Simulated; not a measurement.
# ONH2, B3LYP: a self-consistent calculation at fixed positions

Program: an electronic-structure code (development build), plane waves with its own PAW datasets. The system is an isolated atom, molecule or cluster in a periodic box.

## Input

Lengths are in Å, energies in eV and positions fractional. Keys for the starting density, mixing and convergence are left out.

```yaml
crystal:
  lattice:
    - [11.267838, 0.0, 0.0]
    - [0.0, 11.167922, 0.0]
    - [0.0, 0.0, 10.777635]
  atoms:
    - { symbol: O, position: [0.48672373, 0.453597547, 0.555974702] }
    - { symbol: "N", position: [0.527698759, 0.568116283, 0.528630453], spin: 1.0 }
    - { symbol: H, position: [0.434822464, 0.431883717, 0.486072397] }
    - { symbol: H, position: [0.565177536, 0.562887939, 0.444025298] }
kpoints:
  mp_grid: { grid: [1, 1, 1], shift: [0, 0, 0] }
magnetization:
  spin_polarized: true
scf:
  occupations: { method: fermi_dirac }
hamiltonian:
  pseudopotentials: { kind: paw }
  xc: b3lyp
basis:
  ecutwfc: 420
```

## Result

- Free energy: -983.5774 eV per cell, -245.8943 eV per atom (its zero depends on the PAW datasets)
- Valence electrons: 13
- k-points at the start of the run: 1
- Spin: collinear
- Total spin moment of the cell: about 1.0 μB

Electrons near each atom are the smooth valence density's integral over a sphere (radii in Å: O 0.95, N 1.02, H 0.66). The spheres may overlap, only waves up to 11 Å⁻¹ are summed, and the values aren't ionic charges. The spin moments are the program's own, from other spheres that don't overlap.

| Atom | Electrons | Spin moment, μB |
|---|---|---|
| O 1 | 5.93 | 0.06 |
| N 2 | 5.11 | 0.23 |
| H 3 | 1.01 | 0.01 |
| H 4 | 1.00 | 0.00 |

Long-wave Fourier components of the smooth valence density, as its integral over the cell times exp(-iG·r), in electrons:

| h k l | d, Å | Re | Im |
|---|---|---|---|
| 1 0 0 | 11.268 | -12.4 | 0.41 |
| 0 1 0 | 11.168 | -11.7 | 0.38 |
| 0 0 1 | 10.778 | -12.1 | 2.74 |
| 1 1 0 | 7.932 | 10.5 | -0.65 |
| 1 -1 0 | 7.932 | 11.9 | 0.00 |
| 1 0 1 | 7.788 | 11.6 | -3.05 |
| 1 0 -1 | 7.788 | 11.4 | 2.27 |
| 0 1 1 | 7.755 | 11.2 | -2.90 |
| 0 1 -1 | 7.755 | 10.6 | 2.09 |
| 1 1 1 | 6.388 | -10.1 | 3.01 |
| 1 1 -1 | 6.388 | -9.33 | -1.67 |
| 1 -1 1 | 6.388 | -10.9 | 2.46 |
| 1 -1 -1 | 6.388 | -11.2 | -2.54 |
| 2 0 0 | 5.634 | 10.8 | -0.69 |

This state isn't known to be the ground state.
